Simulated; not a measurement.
# Si8Li4Ca4, PBE: a self-consistent calculation at fixed positions

Program: an electronic-structure code (development build), plane waves with its own PAW datasets. The cell is strained, with displaced atoms. It was generated, and needn't be a real material.

## Input

Lengths are in Å, energies in eV and positions fractional. Keys for the starting density, mixing and convergence are left out.

```yaml
crystal:
  lattice:
    - [8.041436, -0.006954, -0.005226]
    - [-0.003311, 3.847801, 0.076812]
    - [-0.007001, 0.216085, 10.795711]
  atoms:
    - { symbol: Si, position: [0.209303, 0.235779, 0.417538] }
    - { symbol: Si, position: [0.261915, 0.817423, 0.916989] }
    - { symbol: Si, position: [0.739331, 0.246831, 0.059956] }
    - { symbol: Si, position: [0.78587, 0.751261, 0.577417] }
    - { symbol: Li, position: [0.991188, 0.23985, 0.625338] }
    - { symbol: Li, position: [0.488527, 0.696495, 0.105368] }
    - { symbol: Li, position: [0.505379, 0.259983, 0.897649] }
    - { symbol: Li, position: [0.998389, 0.71513, 0.395114] }
    - { symbol: Si, position: [0.671402, 0.262799, 0.658452] }
    - { symbol: Si, position: [0.836233, 0.75015, 0.180431] }
    - { symbol: Si, position: [0.144355, 0.252624, 0.829085] }
    - { symbol: Si, position: [0.322651, 0.757103, 0.326684] }
    - { symbol: Ca, position: [0.132436, 0.252985, 0.138655] }
    - { symbol: Ca, position: [0.37186, 0.766971, 0.620598] }
    - { symbol: Ca, position: [0.621666, 0.230478, 0.353984] }
    - { symbol: Ca, position: [0.872893, 0.734447, 0.87638] }
kpoints:
  mp_grid: { grid: [3, 5, 2], shift: [0.5, 0.5, 0.0] }
magnetization:
  spin_polarized: false
scf:
  occupations: { method: fermi_dirac }
  lower_state_search: "off"
hamiltonian:
  pseudopotentials: { kind: paw }
  xc: pbe
basis:
  ecutwfc: 420
```

## Result

- Free energy: -13178.1678 eV per cell, -823.6355 eV per atom (its zero depends on the PAW datasets)
- Energy extrapolated to zero smearing: -13178.0774 eV per cell
- Valence electrons: 84
- k-points at the start of the run: 16
- Spin: not polarised

Electrons near each atom are the smooth valence density's integral over a sphere (radii in Å: Si 1.40, Li 1.40, Ca 1.40). The spheres may overlap, only waves up to 11 Å⁻¹ are summed, and the values aren't ionic charges.

| Atom | Electrons |
|---|---|
| Si 1 | 3.40 |
| Si 2 | 3.44 |
| Si 3 | 3.32 |
| Si 4 | 3.43 |
| Li 5 | 2.88 |
| Li 6 | 2.68 |
| Li 7 | 2.70 |
| Li 8 | 2.86 |
| Si 9 | 3.42 |
| Si 10 | 3.28 |
| Si 11 | 3.46 |
| Si 12 | 3.41 |
| Ca 13 | 8.44 |
| Ca 14 | 8.40 |
| Ca 15 | 8.41 |
| Ca 16 | 8.49 |

Long-wave Fourier components of the smooth valence density, as its integral over the cell times exp(-iG·r), in electrons:

| h k l | d, Å | Re | Im |
|---|---|---|---|
| 0 0 1 | 10.789 | 0.26 | -1.28 |
| 1 0 0 | 8.041 | 1.54 | -0.17 |
| 1 0 -1 | 6.452 | 10.1 | -0.11 |
| 1 0 1 | 6.444 | 8.37 | 1.88 |
| 0 0 2 | 5.395 | -0.55 | 0.30 |
| 1 0 -2 | 4.482 | 6.48 | -0.53 |
| 1 0 2 | 4.477 | -7.32 | 0.78 |
| 2 0 0 | 4.021 | -3.25 | 0.15 |
| 0 1 0 | 3.845 | 0.55 | -0.34 |
| 2 0 -1 | 3.769 | 14.6 | -0.79 |
| 2 0 1 | 3.766 | -15.2 | 0.17 |
| 0 1 1 | 3.669 | -11.9 | -0.56 |
| 0 0 3 | 3.596 | 1.38 | 4.45 |
| 0 1 -1 | 3.577 | 9.15 | -1.07 |

This state isn't known to be the ground state.
